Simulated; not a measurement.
# FeH2CuI, r2SCAN: a self-consistent calculation at fixed positions

Program: an electronic-structure code (development build), plane waves with its own PAW datasets. The cell is a stack of two films. It was generated, and needn't be a real material.

## Input

Lengths are in Å, energies in eV and positions fractional. Keys for the starting density, mixing and convergence are left out.

```yaml
crystal:
  lattice:
    - [3.53291, -0.102853, -0.184899]
    - [1.855529, -3.138486, -0.083984]
    - [-0.356584, -0.018852, 7.008433]
  atoms:
    - { symbol: Fe, position: [0.156551, 0.328572, 0.121894] }
    - { symbol: H, position: [0.474412, 0.728982, 0.193193] }
    - { symbol: H, position: [0.786158, 0.046939, 0.062126] }
    - { symbol: Cu, position: [0.410479, 0.519578, 0.745651] }
    - { symbol: I, position: [0.023826, 0.200832, 0.606052] }
kpoints:
  mp_grid: { grid: [6, 6, 3], shift: [0.5, 0.0, 0.0] }
magnetization:
  spin_polarized: false
scf:
  occupations: { method: fermi_dirac }
  lower_state_search: "off"
hamiltonian:
  pseudopotentials: { kind: paw }
  xc: r2scan
basis:
  ecutwfc: 500
```

## Result

- Free energy: -18670.8324 eV per cell, -3734.1665 eV per atom (its zero depends on the PAW datasets)
- Energy extrapolated to zero smearing: -18670.7295 eV per cell
- Valence electrons: 54
- k-points at the start of the run: 54
- Spin: not polarised

Electrons near each atom are the smooth valence density's integral over a sphere (radii in Å: Fe 1.40, H 0.66, Cu 1.40, I 1.40). The spheres may overlap, only waves up to 11 Å⁻¹ are summed, and the values aren't ionic charges.

| Atom | Electrons |
|---|---|
| Fe 1 | 15.02 |
| H 2 | 0.57 |
| H 3 | 0.57 |
| Cu 4 | 19.25 |
| I 5 | 15.53 |

Long-wave Fourier components of the smooth valence density, as its integral over the cell times exp(-iG·r), in electrons:

| h k l | d, Å | Re | Im |
|---|---|---|---|
| 0 0 1 | 6.980 | -0.51 | 15.8 |
| 0 0 2 | 3.490 | -12.4 | -25.3 |
| 1 1 0 | 3.133 | 4.09 | -5.21 |
| 0 1 0 | 3.083 | -16.3 | -17.7 |
| 1 0 0 | 2.979 | 3.34 | -18.1 |
| 1 1 -1 | 2.956 | -8.17 | -14.4 |
| 1 0 -1 | 2.836 | -5.10 | 5.10 |
| 0 1 1 | 2.831 | -7.32 | -8.70 |
| 0 1 -1 | 2.810 | -2.76 | 9.03 |
| 1 1 1 | 2.770 | -10.3 | 27.5 |
| 1 0 1 | 2.653 | -0.37 | -14.2 |
| 1 1 -2 | 2.439 | -3.30 | -14.4 |
| 1 0 -2 | 2.377 | 22.9 | 18.8 |
| 0 0 3 | 2.327 | -2.21 | -13.1 |

This state isn't known to be the ground state.
